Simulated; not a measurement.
# Ti2As4Te2Cu2Hf2, PBE: a self-consistent calculation at fixed positions

Program: an electronic-structure code (development build), plane waves with its own PAW datasets. The cell is a stack of two films. It was generated, and needn't be a real material.

## Input

Lengths are in Å, energies in eV and positions fractional. Keys for the starting density, mixing and convergence are left out.

```yaml
crystal:
  lattice:
    - [6.788752, 0.015301, 0.018096]
    - [0.442958, -3.628893, 0.019434]
    - [0.031908, -0.058826, 11.830345]
  atoms:
    - { symbol: Ti, position: [0.483572, 0.827333, 0.270794] }
    - { symbol: Ti, position: [0.894245, 0.604186, 0.156554] }
    - { symbol: As, position: [0.747065, 0.106114, 0.299549] }
    - { symbol: As, position: [0.676207, 0.295685, 0.080837] }
    - { symbol: Te, position: [0.234391, 0.47837, 0.298956] }
    - { symbol: Te, position: [0.196797, 0.005701, 0.071078] }
    - { symbol: As, position: [0.178563, 0.809448, 0.639567] }
    - { symbol: As, position: [0.175076, 0.193938, 0.865565] }
    - { symbol: Cu, position: [0.552156, 0.757298, 0.61951] }
    - { symbol: Cu, position: [0.575652, 0.22323, 0.90125] }
    - { symbol: Hf, position: [0.934775, 0.165472, 0.523728] }
    - { symbol: Hf, position: [0.928857, 0.768627, 0.802254] }
kpoints:
  mp_grid: { grid: [3, 5, 2], shift: [0.0, 0.5, 0.5] }
magnetization:
  spin_polarized: false
scf:
  occupations: { method: fermi_dirac }
  lower_state_search: "off"
hamiltonian:
  pseudopotentials: { kind: paw }
  xc: pbe
basis:
  ecutwfc: 420
```

## Result

- Free energy: -83073.1763 eV per cell, -6922.7647 eV per atom (its zero depends on the PAW datasets)
- Energy extrapolated to zero smearing: -83073.0469 eV per cell
- Valence electrons: 206
- k-points at the start of the run: 15
- Spin: not polarised

Electrons near each atom are the smooth valence density's integral over a sphere (radii in Å: Ti 1.40, As 1.40, Te 1.40, Cu 1.40, Hf 1.40). The spheres may overlap, only waves up to 11 Å⁻¹ are summed, and the values aren't ionic charges.

| Atom | Electrons |
|---|---|
| Ti 1 | 11.36 |
| Ti 2 | 11.17 |
| As 3 | 14.39 |
| As 4 | 14.34 |
| Te 5 | 14.40 |
| Te 6 | 14.17 |
| As 7 | 14.26 |
| As 8 | 14.26 |
| Cu 9 | 18.08 |
| Cu 10 | 18.32 |
| Hf 11 | 23.74 |
| Hf 12 | 23.90 |

Long-wave Fourier components of the smooth valence density, as its integral over the cell times exp(-iG·r), in electrons:

| h k l | d, Å | Re | Im |
|---|---|---|---|
| 0 0 1 | 11.830 | 7.46 | 9.98 |
| 1 0 0 | 6.740 | 19.6 | 13.0 |
| 0 0 2 | 5.915 | -13.8 | -6.75 |
| 1 0 1 | 5.867 | -6.91 | 13.4 |
| 1 0 -1 | 5.846 | -13.1 | -15.7 |
| 1 0 2 | 4.455 | 1.61 | 5.09 |
| 1 0 -2 | 4.437 | -0.08 | 3.30 |
| 0 0 3 | 3.943 | -12.2 | 35.5 |
| 0 1 0 | 3.630 | 26.4 | -4.40 |
| 0 1 1 | 3.480 | -23.1 | -8.51 |
| 0 1 -1 | 3.460 | 15.0 | -32.0 |
| 1 0 3 | 3.410 | -40.1 | -46.8 |
| 1 0 -3 | 3.397 | -45.3 | 8.35 |
| 2 0 0 | 3.370 | 6.30 | -19.2 |

This state isn't known to be the ground state.
